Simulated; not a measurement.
# F4W2, PBE: a self-consistent calculation at fixed positions

Program: an electronic-structure code (development build), plane waves with its own PAW datasets. The cell is a known structure type with other elements put in, at an estimated volume. It was generated, and needn't be a real material.

## Input

Lengths are in Å, energies in eV and positions fractional. Keys for the starting density, mixing and convergence are left out.

```yaml
crystal:
  lattice:
    - [0.0, 2.844847, 0.0]
    - [3.816478, -1.422424, 0.0]
    - [-0.528614, 1.422424, -5.842884]
  atoms:
    - { symbol: F, position: [0.138, 0.2519, 0.9759] }
    - { symbol: F, position: [0.862, 0.7481, 0.0241] }
    - { symbol: F, position: [0.5988, 0.8008, 0.6032] }
    - { symbol: F, position: [0.4012, 0.1992, 0.3968] }
    - { symbol: W, position: [0.8418, 0.3901, 0.7065] }
    - { symbol: W, position: [0.1582, 0.6099, 0.2935] }
kpoints:
  mp_grid: { grid: [7, 5, 3], shift: [0.0, 0.0, 0.5] }
magnetization:
  spin_polarized: false
scf:
  occupations: { method: fermi_dirac, width: 0.0954 }
  lower_state_search: "off"
hamiltonian:
  pseudopotentials: { kind: paw }
  xc: pbe
basis:
  ecutwfc: 420
```

## Result

- Free energy: -23993.6599 eV per cell, -3998.9433 eV per atom (its zero depends on the PAW datasets)
- Energy extrapolated to zero smearing: -23993.5902 eV per cell
- Valence electrons: 56
- k-points at the start of the run: 53
- Spin: not polarised

Electrons near each atom are the smooth valence density's integral over a sphere (radii in Å: F 0.96, W 1.40). The spheres may overlap, only waves up to 11 Å⁻¹ are summed, and the values aren't ionic charges.

| Atom | Electrons |
|---|---|
| F 1 | 6.76 |
| F 2 | 6.76 |
| F 3 | 6.76 |
| F 4 | 6.76 |
| W 5 | 12.48 |
| W 6 | 12.48 |

Long-wave Fourier components of the smooth valence density, as its integral over the cell times exp(-iG·r), in electrons:

| h k l | d, Å | Re | Im |
|---|---|---|---|
| 0 0 1 | 5.843 | -3.72 | 0.00 |
| 0 1 0 | 3.801 | -10.5 | 0.00 |
| 0 1 -1 | 3.326 | -4.72 | 0.00 |
| 0 1 1 | 3.062 | 5.17 | 0.00 |
| 0 0 2 | 2.921 | 0.94 | 0.00 |
| 1 0 0 | 2.616 | 5.20 | 0.00 |
| 1 -1 1 | 2.616 | 5.20 | 0.00 |
| 1 0 1 | 2.580 | -1.16 | 0.00 |
| 1 -1 0 | 2.580 | -1.16 | 0.00 |
| 0 1 -2 | 2.424 | 0.35 | 0.00 |
| 1 0 -1 | 2.232 | 19.6 | 0.00 |
| 1 -1 2 | 2.232 | 19.6 | 0.00 |
| 0 1 2 | 2.222 | 14.3 | 0.00 |
| 1 0 2 | 2.167 | 10.0 | 0.00 |

This state isn't known to be the ground state.
